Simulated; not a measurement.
# SiF4, Hartree-Fock: a self-consistent calculation at fixed positions

Program: an electronic-structure code (development build), plane waves with its own PAW datasets. The cell matches entry 1010134 of the Crystallography Open Database, at 1.010 times its volume per atom.

## Input

Lengths are in Å, energies in eV and positions fractional. Keys for the starting density, mixing and convergence are left out.

```yaml
crystal:
  lattice:
    - [-2.714165, 2.714165, 2.714165]
    - [2.714165, -2.714165, 2.714165]
    - [2.714165, 2.714165, -2.714165]
  atoms:
    - { symbol: Si, position: [0.0, 0.0, 0.0] }
    - { symbol: F, position: [0.344, 0.344, 0.344] }
    - { symbol: F, position: [0.656, 0.0, 0.0] }
    - { symbol: F, position: [0.0, 0.0, 0.656] }
    - { symbol: F, position: [0.0, 0.656, 0.0] }
kpoints:
  mp_grid: { grid: [3, 3, 3], shift: [0, 0, 0] }
magnetization:
  spin_polarized: false
scf:
  occupations: { method: fermi_dirac }
hamiltonian:
  pseudopotentials: { kind: paw }
  xc: hf
basis:
  ecutwfc: 420
```

## Result

The hybrid ran on the mesh above. Its free energy and density were then corrected to a 5×5×5 mesh, by adding the change that a PBE run showed between the two meshes.

- Free energy: -3828.1388 eV per cell, -765.6278 eV per atom (its zero depends on the PAW datasets)
- Valence electrons: 32
- k-points at the start of the run: 4
- Spin: not polarised

Electrons near each atom are the smooth valence density's integral over a sphere (radii in Å: Si 1.40, F 0.96). The spheres may overlap, only waves up to 11 Å⁻¹ are summed, and the values aren't ionic charges.

| Atom | Electrons |
|---|---|
| Si 1 | 7.31 |
| F 2 | 6.88 |
| F 3 | 6.88 |
| F 4 | 6.88 |
| F 5 | 6.88 |

Long-wave Fourier components of the smooth valence density, as its integral over the cell times exp(-iG·r), in electrons:

| h k l | d, Å | Re | Im |
|---|---|---|---|
| 0 0 1 | 3.838 | 6.70 | 0.00 |
| 0 1 0 | 3.838 | 6.70 | 0.00 |
| 0 1 -1 | 3.838 | 6.70 | 0.00 |
| 1 0 0 | 3.838 | 6.70 | 0.00 |
| 1 0 -1 | 3.838 | 6.70 | 0.00 |
| 1 -1 0 | 3.838 | 6.70 | 0.00 |
| 1 1 -1 | 2.714 | -11.0 | 0.00 |
| 1 -1 1 | 2.714 | -11.0 | 0.00 |
| 1 -1 -1 | 2.714 | -11.0 | 0.00 |
| 0 1 1 | 2.216 | -2.01 | 11.7 |
| 0 1 -2 | 2.216 | -2.01 | 11.7 |
| 0 2 -1 | 2.216 | -2.01 | -11.7 |
| 1 0 1 | 2.216 | -2.01 | 11.7 |
| 1 0 -2 | 2.216 | -2.01 | 11.7 |

This state isn't known to be the ground state.
